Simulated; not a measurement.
# Li2SnTl, a composed functional: a self-consistent calculation at fixed positions

Program: an electronic-structure code (development build), plane waves with its own PAW datasets. The cell is a known structure type with other elements put in, then strained and with its atoms displaced. It was generated, and needn't be a real material.

## Input

Lengths are in Å, energies in eV and positions fractional. Keys for the starting density, mixing and convergence are left out.

```yaml
crystal:
  lattice:
    - [-2.4e-05, 3.423013, 3.471331]
    - [3.44867, 0.009643, 3.461664]
    - [3.446039, 3.410715, 0.012273]
  atoms:
    - { symbol: Li, position: [0.243796, 0.250845, 0.209276] }
    - { symbol: Li, position: [0.704097, 0.821868, 0.739126] }
    - { symbol: Sn, position: [0.529892, 0.458235, 0.500446] }
    - { symbol: Tl, position: [0.024622, 0.981885, 0.010424] }
kpoints:
  mp_grid: { grid: [3, 3, 3], shift: [0, 0, 0] }
magnetization:
  spin_polarized: false
scf:
  occupations: { method: fermi_dirac }
hamiltonian:
  pseudopotentials: { kind: paw }
  xc:
    exchange: pbe
    correlation: pbe
    exx: { coeff: 0.345, omega: 0.131 }
basis:
  ecutwfc: 420
```

## Result

The hybrid ran on the mesh above. Its free energy and density were then corrected to a 5×5×5 mesh, by adding the change that a PBE run showed between the two meshes.

- Free energy: -17889.2737 eV per cell, -4472.3184 eV per atom (its zero depends on the PAW datasets)
- Valence electrons: 33
- k-points at the start of the run: 14
- Spin: not polarised

Electrons near each atom are the smooth valence density's integral over a sphere (radii in Å: Li 1.40, Sn 1.40, Tl 1.40). The spheres may overlap, only waves up to 11 Å⁻¹ are summed, and the values aren't ionic charges.

| Atom | Electrons |
|---|---|
| Li 1 | 2.71 |
| Li 2 | 2.78 |
| Sn 3 | 12.22 |
| Tl 4 | 11.30 |

Long-wave Fourier components of the smooth valence density, as its integral over the cell times exp(-iG·r), in electrons:

| h k l | d, Å | Re | Im |
|---|---|---|---|
| 1 0 0 | 3.980 | -1.64 | 0.42 |
| 1 1 1 | 3.980 | -2.06 | -1.75 |
| 0 1 0 | 3.965 | 0.09 | -1.81 |
| 0 0 1 | 3.961 | -0.77 | -0.47 |
| 1 1 0 | 3.460 | 13.1 | 0.61 |
| 0 1 1 | 3.447 | 12.9 | 2.99 |
| 1 0 1 | 3.412 | 12.8 | -4.74 |
| 1 2 1 | 2.443 | 14.5 | 1.82 |
| 1 0 -1 | 2.441 | 14.9 | -1.67 |
| 2 1 1 | 2.437 | 14.9 | -1.29 |
| 1 -1 0 | 2.426 | 13.7 | -3.07 |
| 1 1 2 | 2.424 | 14.8 | 0.36 |
| 0 1 -1 | 2.422 | 14.4 | 1.41 |
| 2 2 1 | 2.087 | -0.49 | -1.40 |

This state isn't known to be the ground state.
